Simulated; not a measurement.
# NiAlF4, HSE06: a self-consistent calculation at fixed positions

Program: an electronic-structure code (development build), plane waves with its own PAW datasets. The cell is a known structure type with other elements put in, then strained and with its atoms displaced. It was generated, and needn't be a real material.

## Input

Lengths are in Å, energies in eV and positions fractional. Keys for the starting density, mixing and convergence are left out.

```yaml
crystal:
  lattice:
    - [3.348595, -0.015368, 0.007865]
    - [-0.015368, 3.339788, -0.014773]
    - [0.013847, -0.026009, 5.922406]
  atoms:
    - { symbol: Ni, position: [0.007596, 0.033944, 0.978296], spin: 2.0 }
    - { symbol: Al, position: [0.429028, 0.518325, 0.543464], spin: 0.0 }
    - { symbol: F, position: [0.5017, 0.982516, 0.484849], spin: 0.0 }
    - { symbol: F, position: [0.957825, 0.535066, 0.493422], spin: 0.0 }
    - { symbol: F, position: [0.534412, 0.495505, 0.196386], spin: 0.0 }
    - { symbol: F, position: [0.479106, 0.486653, 0.832093], spin: 0.0 }
kpoints:
  mp_grid: { grid: [5, 5, 3], shift: [0, 0, 0] }
magnetization:
  spin_polarized: true
scf:
  occupations: { method: fermi_dirac, width: 0.0748 }
hamiltonian:
  pseudopotentials: { kind: paw }
  xc: hse06
basis:
  ecutwfc: 420
```

## Result

- Free energy: -9610.8583 eV per cell, -1601.8097 eV per atom (its zero depends on the PAW datasets)
- Energy extrapolated to zero smearing: -9610.8583 eV per cell
- Valence electrons: 49
- k-points at the start of the run: 38
- Spin: collinear
- Total spin moment of the cell: about 1.0 μB

Electrons near each atom are the smooth valence density's integral over a sphere (radii in Å: Ni 1.38, Al 1.40, F 0.96). The spheres may overlap, only waves up to 11 Å⁻¹ are summed, and the values aren't ionic charges. The spin moments are the program's own, from other spheres that don't overlap.

| Atom | Electrons | Spin moment, μB |
|---|---|---|
| Ni 1 | 16.76 | 0.98 |
| Al 2 | 6.17 | 0.00 |
| F 3 | 6.93 | 0.00 |
| F 4 | 6.94 | 0.00 |
| F 5 | 6.74 | 0.00 |
| F 6 | 6.80 | 0.01 |

Long-wave Fourier components of the smooth valence density, as its integral over the cell times exp(-iG·r), in electrons:

| h k l | d, Å | Re | Im |
|---|---|---|---|
| 0 0 1 | 5.922 | 6.85 | 1.18 |
| 1 0 0 | 3.349 | 2.06 | 1.12 |
| 0 1 0 | 3.340 | 1.85 | -1.69 |
| 0 0 2 | 2.961 | 16.9 | 6.11 |
| 1 0 1 | 2.921 | 11.3 | 0.51 |
| 0 1 -1 | 2.920 | 8.14 | -6.84 |
| 1 0 -1 | 2.909 | 7.52 | -4.34 |
| 0 1 1 | 2.898 | 9.53 | -3.08 |
| 1 -1 0 | 2.376 | 12.4 | -0.47 |
| 1 1 0 | 2.354 | 11.5 | -3.66 |
| 0 1 -2 | 2.225 | 16.0 | -3.15 |
| 1 0 2 | 2.223 | 17.8 | 1.80 |
| 1 0 -2 | 2.213 | 15.6 | -1.44 |
| 1 -1 1 | 2.212 | 21.8 | 5.10 |

This state isn't known to be the ground state.
